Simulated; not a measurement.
# Nb8Pt8Si8, r2SCAN: a self-consistent calculation at fixed positions

Program: an electronic-structure code (development build), plane waves with its own PAW datasets. The cell is disordered. It was generated, and needn't be a real material.

## Input

Lengths are in Å, energies in eV and positions fractional. Keys for the starting density, mixing and convergence are left out.

```yaml
crystal:
  lattice:
    - [5.348106, -0.615974, 4.775071]
    - [0.920741, 7.503537, -0.090452]
    - [-7.053391, 0.886614, 2.729717]
  atoms:
    - { symbol: Nb, position: [0.893827, 0.757681, 0.375384] }
    - { symbol: Nb, position: [0.460995, 0.984378, 0.197843] }
    - { symbol: Nb, position: [0.367334, 0.427501, 0.66663] }
    - { symbol: Nb, position: [0.411384, 0.571721, 0.340378] }
    - { symbol: Nb, position: [0.925256, 0.343361, 0.738254] }
    - { symbol: Nb, position: [0.122305, 0.121656, 0.581398] }
    - { symbol: Nb, position: [0.596644, 0.578465, 0.042168] }
    - { symbol: Nb, position: [0.526248, 0.812812, 0.652948] }
    - { symbol: Pt, position: [0.188546, 0.599396, 0.930041] }
    - { symbol: Pt, position: [0.865401, 0.793329, 0.999972] }
    - { symbol: Pt, position: [0.044374, 0.028358, 0.905345] }
    - { symbol: Pt, position: [0.303126, 0.868662, 0.834891] }
    - { symbol: Pt, position: [0.273928, 0.305818, 0.080245] }
    - { symbol: Pt, position: [0.194129, 0.856982, 0.30464] }
    - { symbol: Pt, position: [0.777703, 0.987933, 0.557295] }
    - { symbol: Pt, position: [0.565739, 0.25556, 0.436202] }
    - { symbol: Si, position: [0.804673, 0.320445, 0.9958] }
    - { symbol: Si, position: [0.227827, 0.158795, 0.32032] }
    - { symbol: Si, position: [0.769145, 0.459986, 0.38766] }
    - { symbol: Si, position: [0.001868, 0.350015, 0.31414] }
    - { symbol: Si, position: [0.652253, 0.141704, 0.743731] }
    - { symbol: Si, position: [0.620008, 0.262372, 0.148574] }
    - { symbol: Si, position: [0.634881, 0.014183, 0.987108] }
    - { symbol: Si, position: [0.867912, 0.702768, 0.68698] }
kpoints:
  mp_grid: { grid: [3, 3, 3], shift: [0.5, 0.0, 0.5] }
magnetization:
  spin_polarized: false
scf:
  occupations: { method: methfessel_paxton, width: 0.1129 }
  lower_state_search: "off"
hamiltonian:
  pseudopotentials: { kind: paw }
  xc: r2scan
basis:
  ecutwfc: 500
```

## Result

- Free energy: -141909.5064 eV per cell, -5912.8961 eV per atom (its zero depends on the PAW datasets)
- Energy extrapolated to zero smearing: -141909.5066 eV per cell
- Valence electrons: 280
- k-points at the start of the run: 14
- Spin: not polarised

Electrons near each atom are the smooth valence density's integral over a sphere (radii in Å: Nb 1.40, Pt 1.40, Si 1.40). The spheres may overlap, only waves up to 11 Å⁻¹ are summed, and the values aren't ionic charges.

| Atom | Electrons |
|---|---|
| Nb 1 | 11.54 |
| Nb 2 | 11.78 |
| Nb 3 | 11.24 |
| Nb 4 | 11.50 |
| Nb 5 | 11.79 |
| Nb 6 | 11.61 |
| Nb 7 | 11.64 |
| Nb 8 | 11.63 |
| Pt 9 | 17.52 |
| Pt 10 | 17.54 |
| Pt 11 | 17.55 |
| Pt 12 | 17.56 |
| Pt 13 | 17.68 |
| Pt 14 | 17.54 |
| Pt 15 | 17.87 |
| Pt 16 | 18.05 |
| Si 17 | 4.21 |
| Si 18 | 4.55 |
| Si 19 | 4.62 |
| Si 20 | 4.15 |
| Si 21 | 4.61 |
| Si 22 | 4.64 |
| Si 23 | 4.29 |
| Si 24 | 4.11 |

Long-wave Fourier components of the smooth valence density, as its integral over the cell times exp(-iG·r), in electrons:

| h k l | d, Å | Re | Im |
|---|---|---|---|
| 0 1 0 | 7.560 | 25.8 | 15.9 |
| 0 0 1 | 6.760 | 10.7 | 6.96 |
| 1 0 0 | 6.388 | -2.17 | -23.4 |
| 1 0 -1 | 6.316 | 20.8 | -45.1 |
| 0 1 -1 | 5.047 | -12.6 | 11.0 |
| 0 1 1 | 5.032 | -10.8 | 25.8 |
| 1 -1 0 | 4.888 | 19.9 | -2.28 |
| 1 1 0 | 4.871 | 17.9 | 14.9 |
| 1 -1 -1 | 4.849 | 40.6 | 1.90 |
| 1 1 -1 | 4.846 | -23.9 | -13.5 |
| 1 0 1 | 3.843 | 13.4 | -5.31 |
| 1 0 -2 | 3.796 | -6.99 | 4.27 |
| 0 2 0 | 3.780 | -5.49 | 27.0 |
| 2 0 -1 | 3.598 | -7.11 | -0.21 |

This state isn't known to be the ground state.
